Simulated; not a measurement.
# O4Cr2, LDA +U: a self-consistent calculation at fixed positions

Program: an electronic-structure code (development build), plane waves with its own PAW datasets. The cell is a known structure type with other elements put in, at an estimated volume. It was generated, and needn't be a real material.

## Input

Lengths are in Å, energies in eV and positions fractional. Keys for the starting density, mixing and convergence are left out.

```yaml
crystal:
  lattice:
    - [4.660278, 0.0, 0.0]
    - [0.0, 4.660278, 0.0]
    - [0.0, 0.0, 2.705044]
  atoms:
    - { symbol: O, position: [0.3018, 0.3018, 0.0] }
    - { symbol: O, position: [0.1982, 0.8018, 0.5] }
    - { symbol: O, position: [0.6982, 0.6982, 0.0] }
    - { symbol: O, position: [0.8018, 0.1982, 0.5] }
    - { symbol: Cr, position: [0.0, 0.0, 0.0], spin: 0.36 }
    - { symbol: Cr, position: [0.5, 0.5, 0.5], spin: 0.36 }
kpoints:
  mp_grid: { grid: [4, 4, 7], shift: [0.5, 0.5, 0.0] }
magnetization:
  spin_polarized: true
scf:
  occupations: { method: fermi_dirac }
hamiltonian:
  pseudopotentials: { kind: paw }
  xc: lda
  hubbard:
    projectors: atomic
    sites: [{ species: Cr, l: d, u_eff: 6.23 }]
    double_counting: amf
basis:
  ecutwfc: 420
```

## Result

- Free energy: -8870.0592 eV per cell, -1478.3432 eV per atom (its zero depends on the PAW datasets)
- Energy extrapolated to zero smearing: -8870.0396 eV per cell
- Valence electrons: 52
- k-points at the start of the run: 56 (the crystal's symmetry wasn't imposed)
- Spin: collinear
- Total spin moment of the cell: about 0.0 μB

Electrons near each atom are the smooth valence density's integral over a sphere (radii in Å: O 0.95, Cr 1.40). The spheres may overlap, only waves up to 11 Å⁻¹ are summed, and the values aren't ionic charges. The spin moments are the program's own, from other spheres that don't overlap.

| Atom | Electrons | Spin moment, μB |
|---|---|---|
| O 1 | 5.69 | -0.14 |
| O 2 | 5.69 | -0.14 |
| O 3 | 5.69 | -0.14 |
| O 4 | 5.69 | -0.14 |
| Cr 5 | 14.70 | 0.23 |
| Cr 6 | 14.70 | 0.23 |

Long-wave Fourier components of the smooth valence density, as its integral over the cell times exp(-iG·r), in electrons:

| h k l | d, Å | Re | Im |
|---|---|---|---|
| 1 1 0 | 3.295 | 21.3 | 0.00 |
| 1 -1 0 | 3.295 | 21.3 | 0.00 |
| 0 1 1 | 2.340 | 10.6 | 0.00 |
| 0 1 -1 | 2.340 | 10.6 | 0.00 |
| 1 0 1 | 2.340 | 10.6 | 0.00 |
| 1 0 -1 | 2.340 | 10.6 | 0.00 |
| 0 2 0 | 2.330 | 3.88 | 0.00 |
| 2 0 0 | 2.330 | 3.88 | 0.00 |
| 1 1 1 | 2.091 | -11.3 | 0.00 |
| 1 1 -1 | 2.091 | -11.4 | 0.00 |
| 1 -1 1 | 2.091 | 11.4 | 0.00 |
| 1 -1 -1 | 2.091 | 11.3 | 0.00 |
| 1 2 0 | 2.084 | 7.36 | 0.00 |
| 1 -2 0 | 2.084 | -7.36 | 0.00 |

This state isn't known to be the ground state.
